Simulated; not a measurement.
# Mn2Cl6Cs2, PBE: a self-consistent calculation at fixed positions

Program: an electronic-structure code (development build), plane waves with its own PAW datasets. The cell is a known structure type with other elements put in, at an estimated volume. It was generated, and needn't be a real material.

## Input

Lengths are in Å, energies in eV and positions fractional. Keys for the starting density, mixing and convergence are left out.

```yaml
crystal:
  lattice:
    - [3.686162, 6.384619, 0.0]
    - [-3.686162, 6.384619, 0.0]
    - [0.0, 0.0, 6.308767]
  atoms:
    - { symbol: Mn, position: [0.0, 0.0, 0.0] }
    - { symbol: Mn, position: [0.0, 0.0, 0.5] }
    - { symbol: Cl, position: [0.153, 0.153, 0.25] }
    - { symbol: Cl, position: [0.847, 0.306, 0.75] }
    - { symbol: Cl, position: [0.694, 0.153, 0.25] }
    - { symbol: Cl, position: [0.847, 0.847, 0.75] }
    - { symbol: Cl, position: [0.153, 0.694, 0.25] }
    - { symbol: Cl, position: [0.306, 0.847, 0.75] }
    - { symbol: Cs, position: [0.3333, 0.3334, 0.75] }
    - { symbol: Cs, position: [0.6666, 0.6667, 0.25] }
kpoints:
  mp_grid: { grid: [3, 3, 3], shift: [0.0, 0.0, 0.0] }
magnetization:
  spin_polarized: false
scf:
  occupations: { method: gaussian, width: 0.0572 }
  lower_state_search: "off"
hamiltonian:
  pseudopotentials: { kind: paw }
  xc: pbe
basis:
  ecutwfc: 420
```

## Result

- Free energy: -25626.3699 eV per cell, -2562.6370 eV per atom (its zero depends on the PAW datasets)
- Energy extrapolated to zero smearing: -25626.3448 eV per cell
- Valence electrons: 90
- k-points at the start of the run: 8
- Spin: not polarised

Electrons near each atom are the smooth valence density's integral over a sphere (radii in Å: Mn 1.40, Cl 1.28, Cs 1.40). The spheres may overlap, only waves up to 11 Å⁻¹ are summed, and the values aren't ionic charges.

| Atom | Electrons |
|---|---|
| Mn 1 | 14.14 |
| Mn 2 | 14.14 |
| Cl 3 | 6.20 |
| Cl 4 | 6.20 |
| Cl 5 | 6.20 |
| Cl 6 | 6.20 |
| Cl 7 | 6.20 |
| Cl 8 | 6.20 |
| Cs 9 | 6.67 |
| Cs 10 | 6.67 |

Long-wave Fourier components of the smooth valence density, as the integral over the cell of the density times exp(-iG·r), in electrons:

| h k l | d, Å | Re | Im |
|---|---|---|---|
| 1 0 0 | 6.385 | 30.1 | 0.00 |
| 0 1 0 | 6.385 | 30.1 | 0.00 |
| 1 1 0 | 6.385 | 30.1 | 0.00 |
| 1 0 1 | 4.487 | 1.83 | 0.00 |
| 1 0 -1 | 4.487 | -1.83 | 0.00 |
| 0 1 1 | 4.487 | 1.83 | 0.00 |
| 0 1 -1 | 4.487 | -1.83 | 0.00 |
| 1 1 1 | 4.487 | -1.84 | 0.00 |
| 1 1 -1 | 4.487 | 1.84 | 0.00 |
| 1 -1 0 | 3.686 | 22.9 | 0.01 |
| 2 1 0 | 3.686 | 22.9 | 0.00 |
| 1 2 0 | 3.686 | 22.9 | 0.00 |
| 2 0 0 | 3.192 | 6.98 | 0.00 |
| 0 2 0 | 3.192 | 6.98 | 0.00 |

This state isn't known to be the ground state. Spin polarisation was switched off, and a magnetic state may lie much lower.
